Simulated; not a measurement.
# Rh3Hf, r2SCANh: a self-consistent calculation at fixed positions

Program: an electronic-structure code (development build), plane waves with its own PAW datasets. The cell matches entry 1537856 of the Crystallography Open Database, at 0.981 times its volume per atom.

## Input

Lengths are in Å, energies in eV and positions fractional. Keys for the starting density, mixing and convergence are left out.

```yaml
crystal:
  lattice:
    - [3.885474, 0.0, 0.0]
    - [0.0, 3.885474, 0.0]
    - [0.0, 0.0, 3.885474]
  atoms:
    - { symbol: Rh, position: [0.0, 0.5, 0.5] }
    - { symbol: Rh, position: [0.5, 0.0, 0.5] }
    - { symbol: Rh, position: [0.5, 0.5, 0.0] }
    - { symbol: Hf, position: [0.0, 0.0, 0.0] }
kpoints:
  mp_grid: { grid: [3, 3, 3], shift: [0, 0, 0] }
magnetization:
  spin_polarized: false
scf:
  occupations: { method: fermi_dirac }
hamiltonian:
  pseudopotentials: { kind: paw }
  xc: r2scanh
basis:
  ecutwfc: 500
```

## Result

The hybrid ran on the mesh above. Its free energy and density were then corrected to a 5×5×5 mesh, by adding the change that an r2SCAN run showed between the two meshes.

- Free energy: -34978.3492 eV per cell, -8744.5873 eV per atom (its zero depends on the PAW datasets)
- Valence electrons: 77
- k-points at the start of the run: 4
- Spin: not polarised

Electrons near each atom are the smooth valence density's integral over a sphere (radii in Å: Rh 1.40, Hf 1.40). The spheres may overlap, only waves up to 11 Å⁻¹ are summed, and the values aren't ionic charges.

| Atom | Electrons |
|---|---|
| Rh 1 | 16.53 |
| Rh 2 | 16.53 |
| Rh 3 | 16.53 |
| Hf 4 | 24.20 |

Long-wave Fourier components of the smooth valence density, as its integral over the cell times exp(-iG·r), in electrons:

| h k l | d, Å | Re | Im |
|---|---|---|---|
| 0 0 1 | 3.885 | 7.24 | 0.00 |
| 0 1 0 | 3.885 | 7.24 | 0.00 |
| 1 0 0 | 3.885 | 7.24 | 0.00 |
| 0 1 1 | 2.747 | 6.44 | 0.00 |
| 0 1 -1 | 2.747 | 6.44 | 0.00 |
| 1 0 1 | 2.747 | 6.44 | 0.00 |
| 1 0 -1 | 2.747 | 6.44 | 0.00 |
| 1 1 0 | 2.747 | 6.44 | 0.00 |
| 1 -1 0 | 2.747 | 6.44 | 0.00 |
| 1 1 1 | 2.243 | 37.1 | 0.00 |
| 1 1 -1 | 2.243 | 37.1 | 0.00 |
| 1 -1 1 | 2.243 | 37.1 | 0.00 |
| 1 -1 -1 | 2.243 | 37.1 | 0.00 |
| 0 0 2 | 1.943 | 30.7 | 0.00 |

This state isn't known to be the ground state.
